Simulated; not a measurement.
# ErTe7, PBE: a self-consistent calculation at fixed positions

Program: an electronic-structure code (development build), plane waves with its own PAW datasets. The system is an isolated atom, molecule or cluster in a periodic box.

## Input

Lengths are in Å, energies in eV and positions fractional. Keys for the starting density, mixing and convergence are left out.

```yaml
crystal:
  lattice:
    - [14.235063, 0.0, 0.0]
    - [0.0, 13.358206, 0.0]
    - [0.0, 0.0, 14.370787]
  atoms:
    - { symbol: Er, position: [0.512415014, 0.517592043, 0.499018637] }
    - { symbol: Te, position: [0.414755659, 0.334150504, 0.528676579] }
    - { symbol: Te, position: [0.661880849, 0.38122835, 0.464957206] }
    - { symbol: Te, position: [0.313567361, 0.547985915, 0.472328344] }
    - { symbol: Te, position: [0.686432639, 0.615632713, 0.541340882] }
    - { symbol: Te, position: [0.500458951, 0.460773099, 0.310605898] }
    - { symbol: Te, position: [0.544536994, 0.449214335, 0.689394102] }
    - { symbol: Te, position: [0.443025955, 0.665849496, 0.632276071] }
kpoints:
  mp_grid: { grid: [1, 1, 1], shift: [0.0, 0.0, 0.0] }
magnetization:
  spin_polarized: false
scf:
  occupations: { method: fermi_dirac }
  lower_state_search: "off"
hamiltonian:
  pseudopotentials: { kind: paw }
  xc: pbe
basis:
  ecutwfc: 420
```

## Result

- Free energy: -60942.2913 eV per cell, -7617.7864 eV per atom (its zero depends on the PAW datasets)
- Energy extrapolated to zero smearing: -60941.8677 eV per cell
- Valence electrons: 134
- k-points at the start of the run: 1
- Spin: not polarised

Electrons near each atom are the smooth valence density's integral over a sphere (radii in Å: Er 1.40, Te 1.40). The spheres may overlap, only waves up to 11 Å⁻¹ are summed, and the values aren't ionic charges.

| Atom | Electrons |
|---|---|
| Er 1 | 20.28 |
| Te 2 | 13.92 |
| Te 3 | 13.92 |
| Te 4 | 13.92 |
| Te 5 | 13.94 |
| Te 6 | 13.96 |
| Te 7 | 13.90 |
| Te 8 | 13.91 |

Long-wave Fourier components of the smooth valence density, as its integral over the cell times exp(-iG·r), in electrons:

| h k l | d, Å | Re | Im |
|---|---|---|---|
| 0 0 1 | 14.371 | -104 | 12.0 |
| 1 0 0 | 14.235 | -100 | 5.85 |
| 0 1 0 | 13.358 | -104 | -1.88 |
| 1 0 1 | 10.113 | 71.8 | -15.1 |
| 1 0 -1 | 10.113 | 75.0 | 6.45 |
| 0 1 1 | 9.784 | 69.6 | -3.87 |
| 0 1 -1 | 9.784 | 90.3 | 5.26 |
| 1 1 0 | 9.741 | 81.0 | -0.98 |
| 1 -1 0 | 9.741 | 75.8 | -10.3 |
| 1 1 1 | 8.063 | -45.3 | 3.09 |
| 1 1 -1 | 8.063 | -68.3 | -2.28 |
| 1 -1 1 | 8.063 | -60.1 | 12.5 |
| 1 -1 -1 | 8.063 | -51.8 | 1.00 |
| 0 0 2 | 7.185 | 50.2 | -15.2 |

This state isn't known to be the ground state.
